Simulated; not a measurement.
# TeClS3Rh3, revPBE with spin-orbit coupling: a self-consistent calculation at fixed positions

Program: an electronic-structure code (development build), plane waves with its own PAW datasets. The cell is a known structure type with other elements put in, then strained and with its atoms displaced. It was generated, and needn't be a real material.

## Input

Lengths are in Å, energies in eV and positions fractional. Keys for the starting density, mixing and convergence are left out.

```yaml
crystal:
  lattice:
    - [3.608957, 2.142263, 3.324899]
    - [-3.611557, 2.081523, 3.364886]
    - [-0.053902, -4.139898, 3.293477]
  atoms:
    - { symbol: Te, position: [0.233536, 0.250478, 0.240894] }
    - { symbol: Cl, position: [0.553873, 0.576357, 0.572659] }
    - { symbol: S, position: [0.97004, 0.452549, 0.970459] }
    - { symbol: S, position: [0.977299, 0.989851, 0.45583] }
    - { symbol: S, position: [0.476821, 0.975821, 0.956445] }
    - { symbol: Rh, position: [0.754819, 0.203308, 0.753707] }
    - { symbol: Rh, position: [0.747216, 0.769808, 0.213848] }
    - { symbol: Rh, position: [0.199347, 0.77178, 0.76508] }
kpoints:
  mp_grid: { grid: [4, 4, 4], shift: [0.5, 0.0, 0.5] }
magnetization:
  noncollinear: true
  spin_orbit: true
scf:
  occupations: { method: fermi_dirac }
hamiltonian:
  pseudopotentials: { kind: paw_fr }
  xc: revpbe
basis:
  ecutwfc: 420
```

## Result

- Free energy: -30013.2995 eV per cell, -3751.6624 eV per atom (its zero depends on the PAW datasets)
- Energy extrapolated to zero smearing: -30013.2099 eV per cell
- Valence electrons: 92
- k-points at the start of the run: 32
- Spin: spinor wavefunctions, with every site's spin moment under 0.01 μB

Electrons near each atom are the smooth valence density's integral over a sphere (radii in Å: Te 1.40, Cl 1.28, S 1.32, Rh 1.40). The spheres may overlap, only waves up to 11 Å⁻¹ are summed, and the values aren't ionic charges.

| Atom | Electrons |
|---|---|
| Te 1 | 14.43 |
| Cl 2 | 6.46 |
| S 3 | 5.78 |
| S 4 | 5.89 |
| S 5 | 5.87 |
| Rh 6 | 16.62 |
| Rh 7 | 16.48 |
| Rh 8 | 16.50 |

Long-wave Fourier components of the smooth valence density, as its integral over the cell times exp(-iG·r), in electrons:

| h k l | d, Å | Re | Im |
|---|---|---|---|
| 1 0 0 | 5.323 | 5.31 | 4.93 |
| 0 1 0 | 5.314 | 7.72 | 4.05 |
| 0 0 1 | 5.258 | 5.21 | 5.04 |
| 1 1 0 | 3.932 | 1.06 | 0.51 |
| 0 1 1 | 3.914 | 0.78 | 1.97 |
| 1 0 1 | 3.855 | 1.04 | -0.02 |
| 1 0 -1 | 3.636 | 0.78 | -0.54 |
| 1 -1 0 | 3.610 | 1.10 | 2.68 |
| 0 1 -1 | 3.583 | 0.84 | -0.93 |
| 1 1 1 | 3.327 | -15.4 | 43.1 |
| 1 -1 -1 | 3.005 | -12.4 | 39.4 |
| 1 1 -1 | 2.997 | -8.02 | -39.4 |
| 1 -1 1 | 2.948 | -5.02 | -39.3 |
| 2 0 0 | 2.662 | -27.0 | -7.12 |

This state isn't known to be the ground state.
